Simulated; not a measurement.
# Yb4Ge8Ni4, a composed functional: a self-consistent calculation at fixed positions

Program: an electronic-structure code (development build), plane waves with its own PAW datasets. The cell is strained, with displaced atoms. It was generated, and needn't be a real material.

## Input

Lengths are in Å, energies in eV and positions fractional. Keys for the starting density, mixing and convergence are left out.

```yaml
crystal:
  lattice:
    - [-0.001841, 8.565827, -0.080395]
    - [4.158159, -0.000894, 0.049005]
    - [1.983878, 4.357594, -7.861586]
  atoms:
    - { symbol: Yb, position: [0.301657, 0.352395, 0.387586] }
    - { symbol: Yb, position: [0.699685, 0.734034, 0.585457] }
    - { symbol: Yb, position: [0.738526, 0.5553, 0.020315] }
    - { symbol: Yb, position: [0.294278, 0.493296, 0.002215] }
    - { symbol: Ge, position: [0.685841, 0.255094, 0.389377] }
    - { symbol: Ge, position: [0.987058, 0.323765, 0.388139] }
    - { symbol: Ge, position: [0.360577, 0.651514, 0.563736] }
    - { symbol: Ge, position: [0.017573, 0.697983, 0.611032] }
    - { symbol: Ge, position: [0.081439, 0.103669, 0.853466] }
    - { symbol: Ge, position: [0.902015, 0.948001, 0.168055] }
    - { symbol: Ge, position: [0.414506, 0.913743, 0.211348] }
    - { symbol: Ge, position: [0.611604, 0.156459, 0.830074] }
    - { symbol: Ni, position: [0.37057, 0.090734, 0.728402] }
    - { symbol: Ni, position: [0.903388, 0.146581, 0.707902] }
    - { symbol: Ni, position: [0.62064, 0.84068, 0.290586] }
    - { symbol: Ni, position: [0.098621, 0.859709, 0.32803] }
kpoints:
  mp_grid: { grid: [3, 5, 3], shift: [0.5, 0.0, 0.0] }
magnetization:
  spin_polarized: false
scf:
  occupations: { method: fermi_dirac }
  lower_state_search: standard
hamiltonian:
  pseudopotentials: { kind: paw }
  xc: { exchange: r2scan, correlation: pbe }
basis:
  ecutwfc: 500
```

## Result

- Free energy: -113016.7717 eV per cell, -7063.5482 eV per atom (its zero depends on the PAW datasets)
- Energy extrapolated to zero smearing: -113016.5267 eV per cell
- Valence electrons: 280
- k-points at the start of the run: 23
- Spin: not polarised

Electrons near each atom are the smooth valence density's integral over a sphere (radii in Å: Yb 1.40, Ge 1.40, Ni 1.38). The spheres may overlap, only waves up to 11 Å⁻¹ are summed, and the values aren't ionic charges.

| Atom | Electrons |
|---|---|
| Yb 1 | 22.51 |
| Yb 2 | 22.26 |
| Yb 3 | 22.03 |
| Yb 4 | 21.92 |
| Ge 5 | 13.26 |
| Ge 6 | 13.38 |
| Ge 7 | 13.15 |
| Ge 8 | 13.28 |
| Ge 9 | 13.09 |
| Ge 10 | 13.26 |
| Ge 11 | 13.45 |
| Ge 12 | 13.19 |
| Ni 13 | 17.74 |
| Ni 14 | 18.14 |
| Ni 15 | 18.39 |
| Ni 16 | 18.19 |

Long-wave Fourier components of the smooth valence density, as the integral over the cell of the density times exp(-iG·r), in electrons:

| h k l | d, Å | Re | Im |
|---|---|---|---|
| 0 0 1 | 7.843 | -29.3 | -9.94 |
| 1 0 1 | 7.578 | -11.1 | 6.88 |
| 1 0 0 | 7.458 | -4.70 | 4.47 |
| 1 0 2 | 4.501 | 21.8 | 0.85 |
| 1 0 -1 | 4.426 | -0.33 | -2.59 |
| 2 0 1 | 4.282 | -29.9 | 12.0 |
| 0 1 0 | 4.042 | 9.93 | 5.49 |
| 0 1 1 | 3.995 | 14.0 | -2.54 |
| 0 0 2 | 3.922 | -11.8 | 13.4 |
| 2 0 2 | 3.789 | -6.17 | -0.28 |
| 1 -1 0 | 3.740 | 27.6 | 17.4 |
| 1 1 1 | 3.740 | 15.1 | -3.39 |
| 2 0 0 | 3.729 | -25.3 | 9.19 |
| 1 -1 1 | 3.416 | 15.2 | -12.1 |

This state isn't known to be the ground state. Spin polarisation was switched off, and a magnetic state may lie much lower.
